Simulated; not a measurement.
# CY2, a composed functional: a self-consistent calculation at fixed positions

Program: an electronic-structure code (development build), plane waves with its own PAW datasets. The cell is a slab in vacuum. It was generated, and needn't be a real material.

## Input

Lengths are in Å, energies in eV and positions fractional. Keys for the starting density, mixing and convergence are left out.

```yaml
crystal:
  lattice:
    - [6.32756, 0.0, 0.0]
    - [-1.004925, 3.482087, 0.0]
    - [0.0, 0.0, 19.39283691]
  atoms:
    - { symbol: C, position: [0.986468, 0.069572, 0.43830617] }
    - { symbol: "Y", position: [0.736773, 0.449994, 0.47842894] }
    - { symbol: "Y", position: [0.148186, 0.136259, 0.56169383] }
kpoints:
  mp_grid: { grid: [3, 5, 1], shift: [0.5, 0.0, 0.0] }
magnetization:
  spin_polarized: false
scf:
  occupations: { method: cold, width: 0.2894 }
  lower_state_search: "off"
hamiltonian:
  pseudopotentials: { kind: paw }
  xc: { exchange: { pbe: 0.3, slater: 0.7 }, correlation: lda }
efield:
  axis: 3
  dipole_correction: true
basis:
  ecutwfc: 420
```

## Result

- Free energy: -7820.8520 eV per cell, -2606.9507 eV per atom (its zero depends on the PAW datasets)
- Energy extrapolated to zero smearing: -7820.8459 eV per cell
- Valence electrons: 26
- k-points at the start of the run: 8
- Spin: not polarised

Electrons near each atom are the smooth valence density's integral over a sphere (radii in Å: C 1.06, Y 1.40). The spheres may overlap, only waves up to 11 Å⁻¹ are summed, and the values aren't ionic charges.

| Atom | Electrons |
|---|---|
| C 1 | 3.29 |
| Y 2 | 8.83 |
| Y 3 | 8.81 |

Long-wave Fourier components of the smooth valence density, as its integral over the cell times exp(-iG·r), in electrons:

| h k l | d, Å | Re | Im |
|---|---|---|---|
| 0 0 1 | 19.393 | -24.3 | 1.04 |
| 0 0 2 | 9.696 | 19.6 | -1.57 |
| 0 0 3 | 6.464 | -13.3 | 1.39 |
| 1 0 0 | 6.079 | 8.35 | 2.04 |
| 1 0 1 | 5.801 | -3.83 | -1.85 |
| 1 0 -1 | 5.801 | -11.3 | -2.93 |
| 1 0 2 | 5.151 | -1.29 | 2.34 |
| 1 0 -2 | 5.151 | 12.2 | 4.27 |
| 0 0 4 | 4.848 | 7.07 | -0.59 |
| 1 0 3 | 4.429 | 5.89 | -3.27 |
| 1 0 -3 | 4.429 | -11.1 | -5.69 |
| 0 0 5 | 3.879 | -1.90 | -0.57 |
| 1 0 4 | 3.791 | -9.14 | 4.28 |
| 1 0 -4 | 3.791 | 8.67 | 6.79 |

This state isn't known to be the ground state.
